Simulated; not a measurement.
# F8Sn4, PBE with spin-orbit coupling: a self-consistent calculation at fixed positions

Program: an electronic-structure code (development build), plane waves with its own PAW datasets. The cell is a known structure type with other elements put in, then strained and with its atoms displaced. It was generated, and needn't be a real material.

## Input

Lengths are in Å, energies in eV and positions fractional. Keys for the starting density, mixing and convergence are left out.

```yaml
crystal:
  lattice:
    - [6.548435, 0.161678, 0.001208]
    - [0.191013, 7.702828, -0.097179]
    - [0.000687, -0.046758, 3.751716]
  atoms:
    - { symbol: F, position: [0.995006, 0.818197, 0.245557] }
    - { symbol: F, position: [0.973197, 0.155188, 0.779014] }
    - { symbol: F, position: [0.481659, 0.65782, 0.226588] }
    - { symbol: F, position: [0.49905, 0.332725, 0.76897] }
    - { symbol: F, position: [0.649744, 0.08126, 0.262708] }
    - { symbol: F, position: [0.355542, 0.940776, 0.770811] }
    - { symbol: F, position: [0.126734, 0.394212, 0.238603] }
    - { symbol: F, position: [0.86618, 0.537251, 0.788355] }
    - { symbol: Sn, position: [0.249966, 0.077053, 0.291068] }
    - { symbol: Sn, position: [0.743165, 0.977122, 0.704262] }
    - { symbol: Sn, position: [0.723717, 0.428795, 0.202016] }
    - { symbol: Sn, position: [0.298018, 0.547468, 0.764661] }
kpoints:
  mp_grid: { grid: [3, 3, 5], shift: [0.5, 0.0, 0.5] }
magnetization:
  noncollinear: true
  spin_orbit: true
scf:
  occupations: { method: fermi_dirac }
hamiltonian:
  pseudopotentials: { kind: paw_fr }
  xc: pbe
basis:
  ecutwfc: 420
```

## Result

- Free energy: -30574.1098 eV per cell, -2547.8425 eV per atom (its zero depends on the PAW datasets)
- Energy extrapolated to zero smearing: -30574.1098 eV per cell
- Valence electrons: 112
- k-points at the start of the run: 23
- Spin: spinor wavefunctions, with every site's spin moment under 0.01 μB

Electrons near each atom are the smooth valence density's integral over a sphere (radii in Å: F 0.96, Sn 1.40). The spheres may overlap, only waves up to 11 Å⁻¹ are summed, and the values aren't ionic charges.

| Atom | Electrons |
|---|---|
| F 1 | 6.61 |
| F 2 | 6.70 |
| F 3 | 6.68 |
| F 4 | 6.73 |
| F 5 | 6.78 |
| F 6 | 6.70 |
| F 7 | 6.66 |
| F 8 | 6.71 |
| Sn 9 | 11.95 |
| Sn 10 | 12.29 |
| Sn 11 | 12.12 |
| Sn 12 | 12.05 |

Long-wave Fourier components of the smooth valence density, as its integral over the cell times exp(-iG·r), in electrons:

| h k l | d, Å | Re | Im |
|---|---|---|---|
| 0 1 0 | 7.694 | 0.04 | -8.71 |
| 1 0 0 | 6.542 | -4.80 | 1.26 |
| 1 1 0 | 5.110 | 5.26 | 0.59 |
| 1 -1 0 | 4.867 | -0.36 | 2.01 |
| 0 2 0 | 3.847 | 31.2 | -2.15 |
| 0 0 1 | 3.751 | 3.57 | 0.03 |
| 0 1 -1 | 3.405 | -7.39 | -0.76 |
| 1 2 0 | 3.390 | -12.6 | 5.98 |
| 0 1 1 | 3.339 | -10.5 | 0.36 |
| 2 0 0 | 3.271 | -14.1 | 4.94 |
| 1 0 1 | 3.256 | -0.69 | -0.82 |
| 1 0 -1 | 3.252 | 1.01 | 3.56 |
| 1 -2 0 | 3.247 | 3.97 | 1.36 |
| 2 1 0 | 3.066 | -15.9 | 1.86 |

This state isn't known to be the ground state.
